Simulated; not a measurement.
# Sn2Rb4Au7, r2SCAN: a self-consistent calculation at fixed positions

Program: an electronic-structure code (development build), plane waves with its own PAW datasets. The cell is a known structure type with other elements put in, at an estimated volume, with no exact symmetry. It was generated, and needn't be a real material.

## Input

Lengths are in Å, energies in eV and positions fractional. Keys for the starting density, mixing and convergence are left out.

```yaml
crystal:
  lattice:
    - [6.89978116, -0.01587964, -0.01645788]
    - [-3.4636432, 5.97070447, 0.01570019]
    - [-3.47794066, 2.00782758, 9.75416972]
  atoms:
    - { symbol: Sn, position: [0.478415, 0.558475, 0.350192] }
    - { symbol: Sn, position: [0.563051, 0.476423, 0.652042] }
    - { symbol: Rb, position: [0.827234, 0.1886, 0.451142] }
    - { symbol: Rb, position: [0.195262, 0.798015, 0.561245] }
    - { symbol: Au, position: [0.026574, 0.984067, 0.015023] }
    - { symbol: Au, position: [0.818201, 0.206531, 0.778299] }
    - { symbol: Au, position: [0.800644, 0.820105, 0.766017] }
    - { symbol: Au, position: [0.201717, 0.220139, 0.753329] }
    - { symbol: Au, position: [0.18937, 0.765322, 0.234106] }
    - { symbol: Au, position: [0.822464, 0.793198, 0.22409] }
    - { symbol: Au, position: [0.200838, 0.205246, 0.224317] }
    - { symbol: Rb, position: [0.664209, 0.287824, 0.065603] }
    - { symbol: Rb, position: [0.31686, 0.681577, 0.943708] }
kpoints:
  mp_grid: { grid: [3, 3, 2], shift: [0.0, 0.0, 0.5] }
magnetization:
  spin_polarized: false
scf:
  occupations: { method: fermi_dirac, width: 0.1001 }
  lower_state_search: "off"
hamiltonian:
  pseudopotentials: { kind: paw }
  xc: r2scan
basis:
  ecutwfc: 500
```

## Result

- Free energy: -117338.1785 eV per cell, -9026.0137 eV per atom (its zero depends on the PAW datasets)
- Energy extrapolated to zero smearing: -117338.1284 eV per cell
- Valence electrons: 197
- k-points at the start of the run: 9
- Spin: not polarised

Electrons near each atom are the smooth valence density's integral over a sphere (radii in Å: Sn 1.40, Rb 1.40, Au 1.40). The spheres may overlap, only waves up to 11 Å⁻¹ are summed, and the values aren't ionic charges.

| Atom | Electrons |
|---|---|
| Sn 1 | 12.31 |
| Sn 2 | 12.35 |
| Rb 3 | 7.46 |
| Rb 4 | 7.45 |
| Au 5 | 17.96 |
| Au 6 | 17.87 |
| Au 7 | 17.95 |
| Au 8 | 17.92 |
| Au 9 | 17.95 |
| Au 10 | 18.00 |
| Au 11 | 17.89 |
| Rb 12 | 7.45 |
| Rb 13 | 7.45 |

Long-wave Fourier components of the smooth valence density, as its integral over the cell times exp(-iG·r), in electrons:

| h k l | d, Å | Re | Im |
|---|---|---|---|
| 0 0 1 | 9.743 | 15.5 | -1.27 |
| 1 -1 -1 | 5.869 | 24.1 | -4.62 |
| 0 1 0 | 5.840 | 19.1 | 3.19 |
| 1 0 0 | 5.837 | 28.4 | -1.87 |
| 1 -1 0 | 5.527 | 54.8 | 1.14 |
| 0 1 1 | 5.526 | 53.0 | 1.37 |
| 1 0 -1 | 5.524 | 49.6 | -0.41 |
| 0 0 2 | 4.872 | -63.9 | -8.01 |
| 1 -1 -2 | 4.642 | -10.5 | 2.50 |
| 0 1 -1 | 4.614 | -4.83 | -1.46 |
| 1 0 1 | 4.612 | -4.32 | -4.15 |
| 0 1 2 | 4.180 | -0.07 | -1.98 |
| 1 0 -2 | 4.180 | -5.13 | 2.24 |
| 1 -1 1 | 4.170 | -6.87 | -2.92 |

This state isn't known to be the ground state.
